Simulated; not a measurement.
# Ba2Ni2Tl4, LDA with spin-orbit coupling: a self-consistent calculation at fixed positions

Program: an electronic-structure code (development build), plane waves with its own PAW datasets. The cell is a known structure type with other elements put in, then strained and with its atoms displaced. It was generated, and needn't be a real material.

## Input

Lengths are in Å, energies in eV and positions fractional. Keys for the starting density, mixing and convergence are left out.

```yaml
crystal:
  lattice:
    - [4.668016, 0.003479, 0.004156]
    - [2.329791, -5.61893, 0.012063]
    - [-0.007263, 0.014396, -8.151179]
  atoms:
    - { symbol: Ba, position: [0.034451, 0.906548, 0.758642] }
    - { symbol: Ba, position: [0.92391, 0.123177, 0.268748] }
    - { symbol: Ni, position: [0.747465, 0.444928, 0.730721], spin: 2, spin_axis: [-0.00089, 0.00177, -1.0] }
    - { symbol: Ni, position: [0.137766, 0.553612, 0.253295], spin: 2, spin_axis: [-0.00089, 0.00177, -1.0] }
    - { symbol: Tl, position: [0.323923, 0.292596, 0.939834] }
    - { symbol: Tl, position: [0.622399, 0.781304, 0.45177] }
    - { symbol: Tl, position: [0.667553, 0.681693, 0.066518] }
    - { symbol: Tl, position: [0.322226, 0.317151, 0.595287] }
kpoints:
  mp_grid: { grid: [4, 3, 3], shift: [0.5, 0.0, 0.5] }
magnetization:
  noncollinear: true
  spin_orbit: true
scf:
  occupations: { method: fermi_dirac, width: 0.018 }
hamiltonian:
  pseudopotentials: { kind: paw_fr }
  xc: lda
basis:
  ecutwfc: 420
```

## Result

- Free energy: -67839.6542 eV per cell, -8479.9568 eV per atom (its zero depends on the PAW datasets)
- Energy extrapolated to zero smearing: -67839.6526 eV per cell
- Valence electrons: 108
- k-points at the start of the run: 36
- Spin: spinor wavefunctions, with every site's spin moment under 0.01 μB

Electrons near each atom are the smooth valence density's integral over a sphere (radii in Å: Ba 1.40, Ni 1.38, Tl 1.40). The spheres may overlap, only waves up to 11 Å⁻¹ are summed, and the values aren't ionic charges.

| Atom | Electrons |
|---|---|
| Ba 1 | 7.39 |
| Ba 2 | 7.38 |
| Ni 3 | 17.40 |
| Ni 4 | 17.37 |
| Tl 5 | 11.38 |
| Tl 6 | 11.37 |
| Tl 7 | 11.38 |
| Tl 8 | 11.45 |

Long-wave Fourier components of the smooth valence density, as its integral over the cell times exp(-iG·r), in electrons:

| h k l | d, Å | Re | Im |
|---|---|---|---|
| 0 0 1 | 8.151 | -2.25 | 2.63 |
| 0 1 0 | 5.621 | -29.9 | -1.02 |
| 0 1 -1 | 4.635 | -20.8 | 0.04 |
| 0 1 1 | 4.620 | 15.3 | -2.41 |
| 1 0 0 | 4.313 | 0.65 | 2.96 |
| 1 1 0 | 4.309 | -15.6 | 0.85 |
| 0 0 2 | 4.076 | -17.3 | -5.01 |
| 1 1 -1 | 3.814 | -14.8 | -9.52 |
| 1 0 -1 | 3.813 | 12.2 | 7.97 |
| 1 0 1 | 3.812 | -10.0 | -11.1 |
| 1 1 1 | 3.805 | 14.6 | 9.19 |
| 0 1 -2 | 3.305 | 18.3 | -5.07 |
| 0 1 2 | 3.294 | 15.3 | 11.8 |
| 1 1 -2 | 2.965 | -15.0 | -2.34 |

This state isn't known to be the ground state.
